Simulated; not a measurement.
# F5Bi, r2SCAN: a self-consistent calculation at fixed positions

Program: an electronic-structure code (development build), plane waves with its own PAW datasets. The cell is a known structure type with other elements put in, at an estimated volume, with no exact symmetry. It was generated, and needn't be a real material.

## Input

Lengths are in Å, energies in eV and positions fractional. Keys for the starting density, mixing and convergence are left out.

```yaml
crystal:
  lattice:
    - [0.01027171, -0.01517148, 4.19150754]
    - [3.28084248, -3.20027437, 2.11555142]
    - [3.33187192, 3.26157552, -2.09956665]
  atoms:
    - { symbol: F, position: [0.1154, 0.150183, 0.383179] }
    - { symbol: F, position: [0.281014, 0.617055, 0.176284] }
    - { symbol: F, position: [0.884416, 0.823094, 0.618661] }
    - { symbol: F, position: [0.751407, 0.334368, 0.822108] }
    - { symbol: Bi, position: [0.018484, 0.966783, 0.990446] }
    - { symbol: F, position: [0.484533, 0.016604, 0.014514] }
kpoints:
  mp_grid: { grid: [5, 4, 4], shift: [0.0, 0.5, 0.0] }
magnetization:
  spin_polarized: false
scf:
  occupations: { method: fermi_dirac }
  lower_state_search: "off"
hamiltonian:
  pseudopotentials: { kind: paw }
  xc: r2scan
basis:
  ecutwfc: 500
```

## Result

- Free energy: -16455.9930 eV per cell, -2742.6655 eV per atom (its zero depends on the PAW datasets)
- Energy extrapolated to zero smearing: -16455.9930 eV per cell
- Valence electrons: 50
- k-points at the start of the run: 40
- Spin: not polarised

Electrons near each atom are the smooth valence density's integral over a sphere (radii in Å: F 0.96, Bi 1.40). The spheres may overlap, only waves up to 11 Å⁻¹ are summed, and the values aren't ionic charges.

| Atom | Electrons |
|---|---|
| F 1 | 6.69 |
| F 2 | 6.81 |
| F 3 | 6.77 |
| F 4 | 6.79 |
| Bi 5 | 13.85 |
| F 6 | 6.79 |

Long-wave Fourier components of the smooth valence density, as the integral over the cell of the density times exp(-iG·r), in electrons:

| h k l | d, Å | Re | Im |
|---|---|---|---|
| 0 0 1 | 4.659 | 13.0 | 0.11 |
| 0 1 0 | 4.573 | 15.2 | 0.77 |
| 1 1 0 | 3.548 | 10.7 | 1.16 |
| 1 0 -1 | 3.532 | 11.7 | -3.72 |
| 1 1 -1 | 3.526 | 10.9 | 0.58 |
| 1 0 0 | 3.502 | 10.7 | -1.49 |
| 0 1 1 | 3.306 | 7.43 | 0.99 |
| 0 1 -1 | 3.223 | 5.08 | -0.27 |
| 1 1 1 | 2.421 | 4.34 | 1.43 |
| 1 0 -2 | 2.419 | 3.58 | -3.72 |
| 1 2 0 | 2.404 | -16.5 | -1.00 |
| 1 1 -2 | 2.400 | -17.0 | -2.27 |
| 1 0 1 | 2.390 | -16.9 | 0.53 |
| 1 -1 -1 | 2.387 | -16.0 | -0.68 |

This state isn't known to be the ground state.
